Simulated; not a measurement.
# Co4C4O12, PBE +U: a self-consistent calculation at fixed positions

Program: an electronic-structure code (development build), plane waves with its own PAW datasets. The cell is a known structure type with other elements put in, at an estimated volume. It was generated, and needn't be a real material.

## Input

Lengths are in Å, energies in eV and positions fractional. Keys for the starting density, mixing and convergence are left out.

```yaml
crystal:
  lattice:
    - [3.61093329, -5.77319208, -3.76300962]
    - [5.58754684, 0.0, 0.0]
    - [5.58754684, -2.4527701, 3.76300962]
  atoms:
    - { symbol: Co, position: [0.0, 0.0, 0.0] }
    - { symbol: Co, position: [0.5, 0.5, 0.5] }
    - { symbol: Co, position: [0.0, 0.0, 0.5] }
    - { symbol: Co, position: [0.5, 0.5, 0.0] }
    - { symbol: C, position: [0.25, 0.25, 0.5] }
    - { symbol: C, position: [0.75, 0.75, 0.0] }
    - { symbol: C, position: [0.25, 0.25, 0.0] }
    - { symbol: C, position: [0.75, 0.75, 0.5] }
    - { symbol: O, position: [0.0, 0.5, 0.25] }
    - { symbol: O, position: [0.5, 0.0, 0.75] }
    - { symbol: O, position: [0.25, 0.75, 0.0] }
    - { symbol: O, position: [0.75, 0.25, 0.5] }
    - { symbol: O, position: [0.0, 0.0, 0.75] }
    - { symbol: O, position: [0.5, 0.5, 0.25] }
    - { symbol: O, position: [0.0, 0.5, 0.75] }
    - { symbol: O, position: [0.5, 0.0, 0.25] }
    - { symbol: O, position: [0.25, 0.75, 0.5] }
    - { symbol: O, position: [0.75, 0.25, 0.0] }
    - { symbol: O, position: [0.0, 0.0, 0.25] }
    - { symbol: O, position: [0.5, 0.5, 0.75] }
kpoints:
  mp_grid: { grid: [3, 5, 4], shift: [0.5, 0.0, 0.5] }
magnetization:
  spin_polarized: true
scf:
  occupations: { method: fermi_dirac }
hamiltonian:
  pseudopotentials: { kind: paw }
  xc: pbe
  hubbard:
    projectors: all-electron-ortho-atomic
    sites: [{ species: Co, l: d, u_eff: 2.03 }]
basis:
  ecutwfc: 420
```

## Result

- Free energy: -28256.0992 eV per cell, -1412.8050 eV per atom (its zero depends on the PAW datasets)
- Energy extrapolated to zero smearing: -28255.8772 eV per cell
- Valence electrons: 156
- k-points at the start of the run: 30
- Spin: collinear
- Total spin moment of the cell: about 7.6 μB

Electrons near each atom are the smooth valence density's integral over a sphere (radii in Å: Co 1.39, C 1.06, O 0.95). The spheres may overlap, only waves up to 11 Å⁻¹ are summed, and the values aren't ionic charges. The spin moments are the program's own, from other spheres that don't overlap.

| Atom | Electrons | Spin moment, μB |
|---|---|---|
| Co 1 | 19.12 | 1.11 |
| Co 2 | 19.12 | 1.11 |
| Co 3 | 19.12 | 1.11 |
| Co 4 | 19.12 | 1.11 |
| C 5 | 2.90 | -0.43 |
| C 6 | 2.90 | -0.43 |
| C 7 | 2.90 | -0.43 |
| C 8 | 2.90 | -0.43 |
| O 9 | 5.62 | 0.37 |
| O 10 | 5.62 | 0.37 |
| O 11 | 5.62 | 0.37 |
| O 12 | 5.62 | 0.37 |
| O 13 | 5.62 | 0.37 |
| O 14 | 5.62 | 0.37 |
| O 15 | 5.62 | 0.37 |
| O 16 | 5.62 | 0.37 |
| O 17 | 5.62 | 0.37 |
| O 18 | 5.62 | 0.37 |
| O 19 | 5.62 | 0.37 |
| O 20 | 5.62 | 0.37 |

Long-wave Fourier components of the smooth valence density, as the integral over the cell of the density times exp(-iG·r), in electrons:

| h k l | d, Å | Re | Im |
|---|---|---|---|
| 1 1 0 | 3.446 | 62.1 | 0.00 |
| 1 1 2 | 3.446 | 62.1 | 0.00 |
| 2 0 0 | 3.446 | 62.1 | 0.00 |
| 1 -1 -2 | 2.686 | 37.6 | 0.00 |
| 1 -1 0 | 2.686 | 37.6 | 0.00 |
| 2 2 2 | 2.686 | 37.6 | 0.00 |
| 0 2 2 | 2.475 | -6.55 | 0.00 |
| 0 0 2 | 2.246 | 33.0 | 0.00 |
| 3 1 0 | 2.246 | 33.0 | 0.00 |
| 3 1 2 | 2.246 | 33.0 | 0.00 |
| 2 0 2 | 1.881 | -0.08 | 0.00 |
| 2 0 -2 | 1.881 | -0.08 | 0.00 |
| 4 2 2 | 1.881 | -0.08 | 0.00 |

This state isn't known to be the ground state.
